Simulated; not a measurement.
# CaSnB2O6, r2SCAN: a self-consistent calculation at fixed positions

Program: an electronic-structure code (development build), plane waves with its own PAW datasets. The cell matches entry 9009324 of the Crystallography Open Database, at 0.993 times its volume per atom.

## Input

Lengths are in Å, energies in eV and positions fractional. Keys for the starting density, mixing and convergence are left out.

```yaml
crystal:
  lattice:
    - [2.423575, 4.197754, 0.0]
    - [-2.423575, 4.197754, 0.0]
    - [-2.423575, 1.399248, 5.348029]
  atoms:
    - { symbol: Ca, position: [0.0, 0.0, 0.0] }
    - { symbol: Sn, position: [0.5, 0.0, 0.5] }
    - { symbol: B, position: [0.2395, 0.521, 0.7185] }
    - { symbol: B, position: [0.7605, 0.479, 0.2815] }
    - { symbol: O, position: [0.508, 0.219, 0.7251] }
    - { symbol: O, position: [0.273, 0.7829, 0.7251] }
    - { symbol: O, position: [0.9441, 0.5479, 0.7251] }
    - { symbol: O, position: [0.492, 0.781, 0.2749] }
    - { symbol: O, position: [0.727, 0.2171, 0.2749] }
    - { symbol: O, position: [0.0559, 0.4521, 0.2749] }
kpoints:
  mp_grid: { grid: [5, 5, 4], shift: [0.0, 0.0, 0.5] }
magnetization:
  spin_polarized: false
scf:
  occupations: { method: fermi_dirac, width: 0.0314 }
  lower_state_search: "off"
hamiltonian:
  pseudopotentials: { kind: paw }
  xc: r2scan
basis:
  ecutwfc: 500
```

## Result

- Free energy: -11595.6175 eV per cell, -1159.5618 eV per atom (its zero depends on the PAW datasets)
- Energy extrapolated to zero smearing: -11595.6175 eV per cell
- Valence electrons: 66
- k-points at the start of the run: 50
- Spin: not polarised

Electrons near each atom are the smooth valence density's integral over a sphere (radii in Å: Ca 1.40, Sn 1.40, B 1.15, O 0.95). The spheres may overlap, only waves up to 11 Å⁻¹ are summed, and the values aren't ionic charges.

| Atom | Electrons |
|---|---|
| Ca 1 | 8.51 |
| Sn 2 | 12.73 |
| B 3 | 5.36 |
| B 4 | 5.36 |
| O 5 | 5.95 |
| O 6 | 5.95 |
| O 7 | 5.95 |
| O 8 | 5.95 |
| O 9 | 5.95 |
| O 10 | 5.95 |

Long-wave Fourier components of the smooth valence density, as its integral over the cell times exp(-iG·r), in electrons:

| h k l | d, Å | Re | Im |
|---|---|---|---|
| 0 0 1 | 5.348 | -9.34 | 0.00 |
| 0 1 1 | 4.061 | -4.79 | 0.00 |
| 1 1 0 | 4.061 | -4.79 | 0.00 |
| 1 0 0 | 4.061 | -4.79 | 0.00 |
| 1 0 -1 | 3.719 | 7.26 | 0.00 |
| 1 1 1 | 3.719 | 7.26 | 0.00 |
| 0 1 0 | 3.719 | 7.26 | 0.00 |
| 0 1 2 | 2.900 | 20.8 | 0.00 |
| 1 1 -1 | 2.900 | 20.8 | 0.00 |
| 1 0 1 | 2.900 | 20.8 | 0.00 |
| 0 0 2 | 2.674 | -13.5 | 0.00 |
| 1 0 -2 | 2.549 | 1.48 | 0.00 |
| 1 1 2 | 2.549 | 1.48 | 0.00 |
| 0 1 -1 | 2.549 | 1.48 | 0.00 |

This state isn't known to be the ground state.
